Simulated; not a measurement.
# Pd2Gd3Mg3, r2SCAN: a self-consistent calculation at fixed positions

Program: an electronic-structure code (development build), plane waves with its own PAW datasets. The cell is a crystal's, with a point defect. It was generated, and needn't be a real material.

## Input

Lengths are in Å, energies in eV and positions fractional. Keys for the starting density, mixing and convergence are left out.

```yaml
crystal:
  lattice:
    - [7.601144, 0.047949, -0.080267]
    - [-3.759047, 6.41646, 0.100575]
    - [-0.043242, 0.037599, 4.036205]
  atoms:
    - { symbol: Pd, position: [0.668216, 0.32806, 0.532473] }
    - { symbol: Gd, position: [0.441457, 0.963817, 0.946704] }
    - { symbol: Gd, position: [0.572365, 0.57643, 0.019472] }
    - { symbol: Gd, position: [0.986173, 0.39392, 0.023101] }
    - { symbol: Pd, position: [0.949288, 0.951752, 0.996783] }
    - { symbol: Mg, position: [0.76335, 0.988446, 0.433279] }
    - { symbol: Mg, position: [0.247549, 0.28535, 0.480833] }
    - { symbol: Mg, position: [0.995685, 0.761608, 0.499618] }
kpoints:
  mp_grid: { grid: [3, 3, 5], shift: [0.0, 0.0, 0.5] }
magnetization:
  spin_polarized: false
scf:
  occupations: { method: fermi_dirac, width: 0.0274 }
  lower_state_search: standard
hamiltonian:
  pseudopotentials: { kind: paw }
  xc: r2scan
basis:
  ecutwfc: 500
```

## Result

- Free energy: -47767.8610 eV per cell, -5970.9826 eV per atom (its zero depends on the PAW datasets)
- Energy extrapolated to zero smearing: -47767.8534 eV per cell
- Valence electrons: 120
- k-points at the start of the run: 23
- Spin: not polarised

Electrons near each atom are the smooth valence density's integral over a sphere (radii in Å: Pd 1.40, Gd 1.40, Mg 1.40). The spheres may overlap, only waves up to 11 Å⁻¹ are summed, and the values aren't ionic charges.

| Atom | Electrons |
|---|---|
| Pd 1 | 17.34 |
| Gd 2 | 15.83 |
| Gd 3 | 15.89 |
| Gd 4 | 15.86 |
| Pd 5 | 17.44 |
| Mg 6 | 9.24 |
| Mg 7 | 8.92 |
| Mg 8 | 9.05 |

Long-wave Fourier components of the smooth valence density, as its integral over the cell times exp(-iG·r), in electrons:

| h k l | d, Å | Re | Im |
|---|---|---|---|
| 1 0 0 | 6.583 | 4.40 | 22.3 |
| 1 -1 0 | 6.508 | 5.81 | -4.66 |
| 0 1 0 | 6.439 | 4.68 | -7.60 |
| 0 0 1 | 4.035 | 14.8 | -0.34 |
| 2 -1 0 | 3.800 | 10.5 | 7.45 |
| 1 1 0 | 3.759 | 5.51 | 0.12 |
| 1 -2 0 | 3.717 | -1.98 | -8.27 |
| 1 -1 -1 | 3.473 | -5.29 | 21.3 |
| 1 0 -1 | 3.454 | -0.79 | 1.01 |
| 0 1 1 | 3.449 | 4.34 | 17.4 |
| 1 0 1 | 3.426 | 3.05 | -9.61 |
| 0 1 -1 | 3.390 | 3.57 | 12.3 |
| 1 -1 1 | 3.387 | 8.56 | 8.36 |
| 2 0 0 | 3.291 | 22.7 | -1.16 |

This state isn't known to be the ground state.
